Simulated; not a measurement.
# LuAs6RuBa2, a composed functional: a self-consistent calculation at fixed positions

Program: an electronic-structure code (development build), plane waves with its own PAW datasets. The cell is a known structure type with other elements put in, at an estimated volume. It was generated, and needn't be a real material.

## Input

Lengths are in Å, energies in eV and positions fractional. Keys for the starting density, mixing and convergence are left out.

```yaml
crystal:
  lattice:
    - [0.0, 4.785526, 4.785526]
    - [4.785526, 0.0, 4.785526]
    - [4.785526, 4.785526, 0.0]
  atoms:
    - { symbol: Lu, position: [0.0, 0.0, 0.0] }
    - { symbol: As, position: [0.7369, 0.2631, 0.2631] }
    - { symbol: As, position: [0.2631, 0.7369, 0.2631] }
    - { symbol: As, position: [0.2631, 0.7369, 0.7369] }
    - { symbol: As, position: [0.7369, 0.2631, 0.7369] }
    - { symbol: As, position: [0.2631, 0.2631, 0.7369] }
    - { symbol: As, position: [0.7369, 0.7369, 0.2631] }
    - { symbol: Ru, position: [0.5, 0.5, 0.5] }
    - { symbol: Ba, position: [0.25, 0.25, 0.25] }
    - { symbol: Ba, position: [0.75, 0.75, 0.75] }
kpoints:
  mp_grid: { grid: [3, 3, 3], shift: [0.0, 0.0, 0.0] }
magnetization:
  spin_polarized: false
scf:
  occupations: { method: cold, width: 0.0716 }
  lower_state_search: "off"
hamiltonian:
  pseudopotentials: { kind: paw }
  xc: { exchange: slater, correlation: none }
basis:
  ecutwfc: 420
```

## Result

- Free energy: -59363.8608 eV per cell, -5936.3861 eV per atom (its zero depends on the PAW datasets)
- Energy extrapolated to zero smearing: -59363.8574 eV per cell
- Valence electrons: 151
- k-points at the start of the run: 4
- Spin: not polarised

Electrons near each atom are the smooth valence density's integral over a sphere (radii in Å: Lu 1.40, As 1.40, Ru 1.40, Ba 1.40). The spheres may overlap, only waves up to 11 Å⁻¹ are summed, and the values aren't ionic charges.

| Atom | Electrons |
|---|---|
| Lu 1 | 23.54 |
| As 2 | 14.27 |
| As 3 | 14.27 |
| As 4 | 14.27 |
| As 5 | 14.27 |
| As 6 | 14.27 |
| As 7 | 14.27 |
| Ru 8 | 16.20 |
| Ba 9 | 7.36 |
| Ba 10 | 7.36 |

Long-wave Fourier components of the smooth valence density, as its integral over the cell times exp(-iG·r), in electrons:

| h k l | d, Å | Re | Im |
|---|---|---|---|
| 0 0 1 | 5.526 | 1.98 | 0.00 |
| 0 1 0 | 5.526 | 1.98 | 0.00 |
| 1 0 0 | 5.526 | 1.98 | 0.00 |
| 1 1 1 | 5.526 | 1.98 | 0.00 |
| 0 1 1 | 4.785 | 47.1 | 0.00 |
| 1 0 1 | 4.785 | 47.1 | 0.00 |
| 1 1 0 | 4.785 | 47.1 | 0.00 |
| 0 1 -1 | 3.384 | 16.2 | 0.00 |
| 1 0 -1 | 3.384 | 16.2 | 0.00 |
| 1 1 2 | 3.384 | 16.2 | 0.00 |
| 1 -1 0 | 3.384 | 16.2 | 0.00 |
| 1 2 1 | 3.384 | 16.2 | 0.00 |
| 2 1 1 | 3.384 | 16.2 | 0.00 |
| 0 1 2 | 2.886 | 8.96 | 0.00 |

This state isn't known to be the ground state.
